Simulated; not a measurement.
# Se2Na4, a composed functional: a self-consistent calculation at fixed positions

Program: an electronic-structure code (development build), plane waves with its own PAW datasets. The cell is a known structure type with other elements put in, at an estimated volume, with no exact symmetry. It was generated, and needn't be a real material.

## Input

Lengths are in Å, energies in eV and positions fractional. Keys for the starting density, mixing and convergence are left out.

```yaml
crystal:
  lattice:
    - [-3.5800341, 0.03592164, 3.46256473]
    - [3.50676744, 0.00389692, 3.38929807]
    - [-0.03202472, 6.98086253, 0.03981855]
  atoms:
    - { symbol: Se, position: [0.96454, 0.933138, 0.96206] }
    - { symbol: Se, position: [0.530191, 0.479296, 0.45814] }
    - { symbol: Na, position: [0.911781, 0.470687, 0.190793] }
    - { symbol: Na, position: [0.474186, 0.914404, 0.727187] }
    - { symbol: Na, position: [0.060604, 0.569839, 0.793431] }
    - { symbol: Na, position: [0.502733, 0.974705, 0.268327] }
kpoints:
  mp_grid: { grid: [2, 2, 2], shift: [0, 0, 0] }
magnetization:
  spin_polarized: false
scf:
  occupations: { method: fermi_dirac }
hamiltonian:
  pseudopotentials: { kind: paw }
  xc:
    exchange: hjs_pbesol
    correlation: pbesol
    exx: { coeff: 0.156, omega: 0.29 }
basis:
  ecutwfc: 420
```

## Result

The hybrid ran on the mesh above. Its free energy and density were then corrected to a 4×4×3 mesh, by adding the change that a PBEsol run showed between the two meshes.

- Free energy: -16782.3092 eV per cell, -2797.0515 eV per atom (its zero depends on the PAW datasets)
- Valence electrons: 68
- k-points at the start of the run: 8
- Spin: not polarised

Electrons near each atom are the smooth valence density's integral over a sphere (radii in Å: Se 1.40, Na 1.40). The spheres may overlap, only waves up to 11 Å⁻¹ are summed, and the values aren't ionic charges.

| Atom | Electrons |
|---|---|
| Se 1 | 15.13 |
| Se 2 | 15.02 |
| Na 3 | 8.34 |
| Na 4 | 8.26 |
| Na 5 | 8.57 |
| Na 6 | 8.28 |

Long-wave Fourier components of the smooth valence density, as its integral over the cell times exp(-iG·r), in electrons:

| h k l | d, Å | Re | Im |
|---|---|---|---|
| 0 0 1 | 6.980 | 3.12 | -0.17 |
| 1 0 0 | 4.977 | -1.68 | 5.85 |
| 0 1 0 | 4.874 | -1.41 | 10.9 |
| 1 0 1 | 4.081 | 38.2 | 8.45 |
| 1 0 -1 | 4.025 | 23.0 | -5.92 |
| 0 1 1 | 4.000 | 9.20 | 12.0 |
| 0 1 -1 | 3.993 | 26.1 | 0.93 |
| 1 -1 0 | 3.543 | -3.74 | -5.34 |
| 0 0 2 | 3.490 | -3.68 | 10.1 |
| 1 1 0 | 3.425 | -0.82 | 1.33 |
| 1 -1 1 | 3.171 | -5.62 | -0.68 |
| 1 -1 -1 | 3.148 | 1.53 | 0.08 |
| 1 1 1 | 3.089 | -11.0 | 8.53 |
| 1 1 -1 | 3.061 | 3.75 | 6.55 |

This state isn't known to be the ground state.
